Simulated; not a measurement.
# Sr2Ni2O4, r2SCAN +U: a self-consistent calculation at fixed positions

Program: an electronic-structure code (development build), plane waves with its own PAW datasets. The cell is strained, with displaced atoms. It was generated, and needn't be a real material.

## Input

Lengths are in Å, energies in eV and positions fractional. Keys for the starting density, mixing and convergence are left out.

```yaml
crystal:
  lattice:
    - [3.618173, 0.006664, -0.071299]
    - [1.793862, -8.402784, -0.059624]
    - [0.077949, -0.011473, -3.947798]
  atoms:
    - { symbol: Sr, position: [0.338254, 0.331621, 0.75824] }
    - { symbol: Sr, position: [0.676307, 0.659359, 0.237018] }
    - { symbol: Ni, position: [0.06985, 0.879954, 0.786448], spin: 2.0 }
    - { symbol: Ni, position: [0.931059, 0.109095, 0.238393], spin: 2.0 }
    - { symbol: O, position: [0.951631, 0.111576, 0.748909] }
    - { symbol: O, position: [0.079421, 0.888843, 0.248116] }
    - { symbol: O, position: [0.172733, 0.631022, 0.743882] }
    - { symbol: O, position: [0.828089, 0.374841, 0.27137] }
kpoints:
  mp_grid: { grid: [5, 2, 5], shift: [0.0, 0.0, 0.5] }
magnetization:
  spin_polarized: true
scf:
  occupations: { method: fermi_dirac, width: 0.0671 }
hamiltonian:
  pseudopotentials: { kind: paw }
  xc: r2scan
  hubbard:
    projectors: all-electron-ortho-atomic
    sites: [{ species: Ni, l: d, u_eff: 3.62 }]
total_charge: -1
basis:
  ecutwfc: 500
```

## Result

- Free energy: -21068.6867 eV per cell, -2633.5858 eV per atom (its zero depends on the PAW datasets)
- Energy extrapolated to zero smearing: -21068.6855 eV per cell
- Valence electrons: 81
- k-points at the start of the run: 26
- Spin: collinear
- Total spin moment of the cell: about 1.8 μB

Electrons near each atom are the smooth valence density's integral over a sphere (radii in Å: Sr 1.40, Ni 1.38, O 0.95). The spheres may overlap, only waves up to 11 Å⁻¹ are summed, and the values aren't ionic charges. The spin moments are the program's own, from other spheres that don't overlap.

| Atom | Electrons | Spin moment, μB |
|---|---|---|
| Sr 1 | 8.14 | -0.01 |
| Sr 2 | 8.16 | 0.00 |
| Ni 3 | 18.05 | 0.53 |
| Ni 4 | 17.94 | 1.32 |
| O 5 | 5.75 | -0.01 |
| O 6 | 5.79 | -0.02 |
| O 7 | 5.66 | -0.03 |
| O 8 | 5.66 | 0.02 |

Long-wave Fourier components of the smooth valence density, as its integral over the cell times exp(-iG·r), in electrons:

| h k l | d, Å | Re | Im |
|---|---|---|---|
| 0 1 0 | 8.406 | 17.6 | 0.79 |
| 0 2 0 | 4.203 | -0.61 | 0.02 |
| 0 0 1 | 3.945 | 4.46 | -0.25 |
| 0 1 1 | 3.580 | -6.64 | 1.68 |
| 0 1 -1 | 3.564 | 13.6 | 2.60 |
| 1 0 0 | 3.538 | 34.6 | -0.70 |
| 1 1 0 | 3.532 | 34.8 | -0.06 |
| 1 -1 0 | 3.044 | 15.5 | -1.65 |
| 1 2 0 | 3.033 | 20.6 | 0.91 |
| 0 2 1 | 2.885 | -16.0 | -1.00 |
| 0 2 -1 | 2.868 | 16.2 | 4.21 |
| 0 3 0 | 2.802 | -3.93 | -1.06 |
| 1 1 1 | 2.685 | -16.5 | 0.55 |
| 1 0 1 | 2.684 | 24.8 | -1.42 |

This state isn't known to be the ground state.
